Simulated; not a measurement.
# HgS4Cd, PBE: a self-consistent calculation at fixed positions

Program: an electronic-structure code (development build), plane waves with its own PAW datasets. The cell is strained, with displaced atoms. It was generated, and needn't be a real material.

## Input

Lengths are in Å, energies in eV and positions fractional. Keys for the starting density, mixing and convergence are left out.

```yaml
crystal:
  lattice:
    - [0.001663, -1.0e-05, 4.336198]
    - [5.736306, -5.740628, 2.170317]
    - [5.747469, 5.753455, -2.165907]
  atoms:
    - { symbol: Hg, position: [0.002301, 0.993262, 0.026171] }
    - { symbol: S, position: [0.422962, 0.0279, 0.284198] }
    - { symbol: S, position: [0.576299, 0.292043, 0.969119] }
    - { symbol: S, position: [0.184435, 0.979748, 0.729155] }
    - { symbol: S, position: [0.837753, 0.708621, 0.00114] }
    - { symbol: Cd, position: [0.744536, 0.52629, 0.521102] }
kpoints:
  mp_grid: { grid: [5, 3, 3], shift: [0.5, 0.5, 0.0] }
magnetization:
  spin_polarized: false
scf:
  occupations: { method: fermi_dirac }
  lower_state_search: "off"
hamiltonian:
  pseudopotentials: { kind: paw }
  xc: pbe
basis:
  ecutwfc: 420
```

## Result

- Free energy: -25667.4984 eV per cell, -4277.9164 eV per atom (its zero depends on the PAW datasets)
- Energy extrapolated to zero smearing: -25667.1930 eV per cell
- Valence electrons: 64
- k-points at the start of the run: 23
- Spin: not polarised

Electrons near each atom are the smooth valence density's integral over a sphere (radii in Å: Hg 1.40, S 1.32, Cd 1.40). The spheres may overlap, only waves up to 11 Å⁻¹ are summed, and the values aren't ionic charges.

| Atom | Electrons |
|---|---|
| Hg 1 | 18.45 |
| S 2 | 4.89 |
| S 3 | 4.81 |
| S 4 | 4.78 |
| S 5 | 4.82 |
| Cd 6 | 18.46 |

Long-wave Fourier components of the smooth valence density, as its integral over the cell times exp(-iG·r), in electrons:

| h k l | d, Å | Re | Im |
|---|---|---|---|
| 0 0 1 | 8.133 | 8.61 | 0.50 |
| 0 1 0 | 8.115 | 7.96 | 3.59 |
| 0 1 -1 | 5.747 | 30.8 | 3.31 |
| 0 1 1 | 5.742 | 29.2 | -7.21 |
| 0 0 2 | 4.066 | 29.6 | -7.05 |
| 1 1 0 | 4.058 | 10.3 | -15.7 |
| 0 2 0 | 4.057 | 30.5 | -4.14 |
| 1 1 -1 | 4.057 | 12.7 | 17.1 |
| 1 0 0 | 4.057 | 11.4 | 15.2 |
| 1 0 -1 | 4.056 | 15.4 | -11.6 |
| 0 1 -2 | 3.637 | -11.1 | 3.86 |
| 0 1 2 | 3.634 | -6.19 | 2.79 |
| 0 2 -1 | 3.632 | -5.47 | 6.99 |
| 0 2 1 | 3.629 | -8.26 | 5.28 |

This state isn't known to be the ground state.
